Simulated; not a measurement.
# Mg2Cu4O6, PBE: a self-consistent calculation at fixed positions

Program: an electronic-structure code (development build), plane waves with its own PAW datasets. The cell is a slab in vacuum. It was generated, and needn't be a real material.

## Input

Lengths are in Å, energies in eV and positions fractional. Keys for the starting density, mixing and convergence are left out.

```yaml
crystal:
  lattice:
    - [3.240128, 0.0, 0.0]
    - [-0.215302, 4.078146, 0.0]
    - [0.0, 0.0, 23.12996678]
  atoms:
    - { symbol: Mg, position: [0.281745, 0.326765, 0.51705155] }
    - { symbol: Mg, position: [0.69884, 0.758326, 0.32459304] }
    - { symbol: Cu, position: [0.80998, 0.796566, 0.47194369] }
    - { symbol: Cu, position: [0.746964, 0.774449, 0.60177846] }
    - { symbol: Cu, position: [0.207747, 0.284629, 0.39157124] }
    - { symbol: Cu, position: [0.114975, 0.300563, 0.66493175] }
    - { symbol: O, position: [0.340271, 0.728225, 0.52105066] }
    - { symbol: O, position: [0.527711, 0.192309, 0.32982452] }
    - { symbol: O, position: [0.745561, 0.254906, 0.46276562] }
    - { symbol: O, position: [0.812856, 0.362073, 0.58993257] }
    - { symbol: O, position: [0.107156, 0.762365, 0.38426362] }
    - { symbol: O, position: [0.025322, 0.764347, 0.67540696] }
kpoints:
  mp_grid: { grid: [6, 5, 1], shift: [0.0, 0.5, 0.0] }
magnetization:
  spin_polarized: false
scf:
  occupations: { method: fermi_dirac }
hamiltonian:
  pseudopotentials: { kind: paw }
  xc: pbe
basis:
  ecutwfc: 420
efield:
  axis: 3
  dipole_correction: true
```

## Result

- Free energy: -33746.2763 eV per cell, -2812.1897 eV per atom (its zero depends on the PAW datasets)
- Energy extrapolated to zero smearing: -33746.1369 eV per cell
- Valence electrons: 132
- k-points at the start of the run: 16
- Spin: not polarised

Electrons near each atom are the smooth valence density's integral over a sphere (radii in Å: Mg 1.40, Cu 1.40, O 0.95). The spheres may overlap, only waves up to 11 Å⁻¹ are summed, and the values aren't ionic charges.

| Atom | Electrons |
|---|---|
| Mg 1 | 10.43 |
| Mg 2 | 9.52 |
| Cu 3 | 18.97 |
| Cu 4 | 19.03 |
| Cu 5 | 18.87 |
| Cu 6 | 18.41 |
| O 7 | 5.77 |
| O 8 | 5.65 |
| O 9 | 5.67 |
| O 10 | 5.67 |
| O 11 | 5.63 |
| O 12 | 5.49 |

Long-wave Fourier components of the smooth valence density, as its integral over the cell times exp(-iG·r), in electrons:

| h k l | d, Å | Re | Im |
|---|---|---|---|
| 0 0 1 | 23.130 | -99.2 | 3.27 |
| 0 0 2 | 11.565 | 28.9 | -1.80 |
| 0 0 3 | 7.710 | 23.0 | -4.36 |
| 0 0 4 | 5.782 | -26.2 | 10.2 |
| 0 0 5 | 4.626 | -2.05 | -10.9 |
| 0 1 0 | 4.078 | -6.18 | 2.55 |
| 0 1 1 | 4.016 | 3.32 | -10.7 |
| 0 1 -1 | 4.016 | 5.70 | 0.52 |
| 0 0 6 | 3.855 | 23.6 | 6.81 |
| 0 1 2 | 3.846 | 6.55 | 16.5 |
| 0 1 -2 | 3.846 | -7.81 | 4.40 |
| 0 1 3 | 3.605 | -17.8 | -15.5 |
| 0 1 -3 | 3.605 | 12.1 | -11.7 |
| 0 1 4 | 3.333 | 18.6 | 9.76 |

This state isn't known to be the ground state.
